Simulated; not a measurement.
# Gd2Rb2B4, PBE: a self-consistent calculation at fixed positions

Program: an electronic-structure code (development build), plane waves with its own PAW datasets. The cell is disordered. It was generated, and needn't be a real material.

## Input

Lengths are in Å, energies in eV and positions fractional. Keys for the starting density, mixing and convergence are left out.

```yaml
crystal:
  lattice:
    - [4.727157, 0.681603, -0.816326]
    - [-0.498333, 6.299063, 0.127996]
    - [0.734439, -0.369031, 5.351937]
  atoms:
    - { symbol: Gd, position: [0.155003, 0.827888, 0.773622] }
    - { symbol: Gd, position: [0.584871, 0.475525, 0.94873] }
    - { symbol: Rb, position: [0.10432, 0.432863, 0.352957] }
    - { symbol: Rb, position: [0.629826, 0.093105, 0.526137] }
    - { symbol: B, position: [0.204873, 0.222005, 0.856446] }
    - { symbol: B, position: [0.721724, 0.943185, 0.002984] }
    - { symbol: B, position: [0.222465, 0.009178, 0.196586] }
    - { symbol: B, position: [0.750072, 0.750441, 0.257297] }
kpoints:
  mp_grid: { grid: [4, 3, 4], shift: [0.5, 0.5, 0.5] }
magnetization:
  spin_polarized: false
scf:
  occupations: { method: fermi_dirac }
  lower_state_search: "off"
hamiltonian:
  pseudopotentials: { kind: paw }
  xc: pbe
basis:
  ecutwfc: 420
```

## Result

- Free energy: -25797.8369 eV per cell, -3224.7296 eV per atom (its zero depends on the PAW datasets)
- Energy extrapolated to zero smearing: -25797.0470 eV per cell
- Valence electrons: 66
- k-points at the start of the run: 24
- Spin: not polarised

Electrons near each atom are the smooth valence density's integral over a sphere (radii in Å: Gd 1.40, Rb 1.40, B 1.15). The spheres may overlap, only waves up to 11 Å⁻¹ are summed, and the values aren't ionic charges.

| Atom | Electrons |
|---|---|
| Gd 1 | 16.00 |
| Gd 2 | 15.98 |
| Rb 3 | 7.61 |
| Rb 4 | 7.67 |
| B 5 | 2.41 |
| B 6 | 2.45 |
| B 7 | 2.26 |
| B 8 | 2.50 |

Long-wave Fourier components of the smooth valence density, as its integral over the cell times exp(-iG·r), in electrons:

| h k l | d, Å | Re | Im |
|---|---|---|---|
| 0 1 0 | 6.299 | -3.10 | 5.13 |
| 0 0 1 | 5.401 | 10.0 | 12.3 |
| 1 0 0 | 4.833 | -2.86 | -3.70 |
| 0 1 -1 | 4.219 | -1.75 | -1.68 |
| 0 1 1 | 3.991 | -18.5 | 8.88 |
| 1 1 0 | 3.945 | 13.6 | 2.22 |
| 1 -1 0 | 3.732 | 0.84 | -12.7 |
| 1 0 -1 | 3.676 | -14.4 | 2.89 |
| 1 0 1 | 3.531 | -1.34 | 2.38 |
| 1 1 -1 | 3.295 | 14.4 | -26.7 |
| 0 2 0 | 3.149 | 8.63 | 11.7 |
| 1 1 1 | 3.087 | 12.2 | 9.36 |
| 1 -1 1 | 3.073 | 26.5 | -12.0 |
| 1 -1 -1 | 3.067 | 0.66 | -8.08 |

This state isn't known to be the ground state.
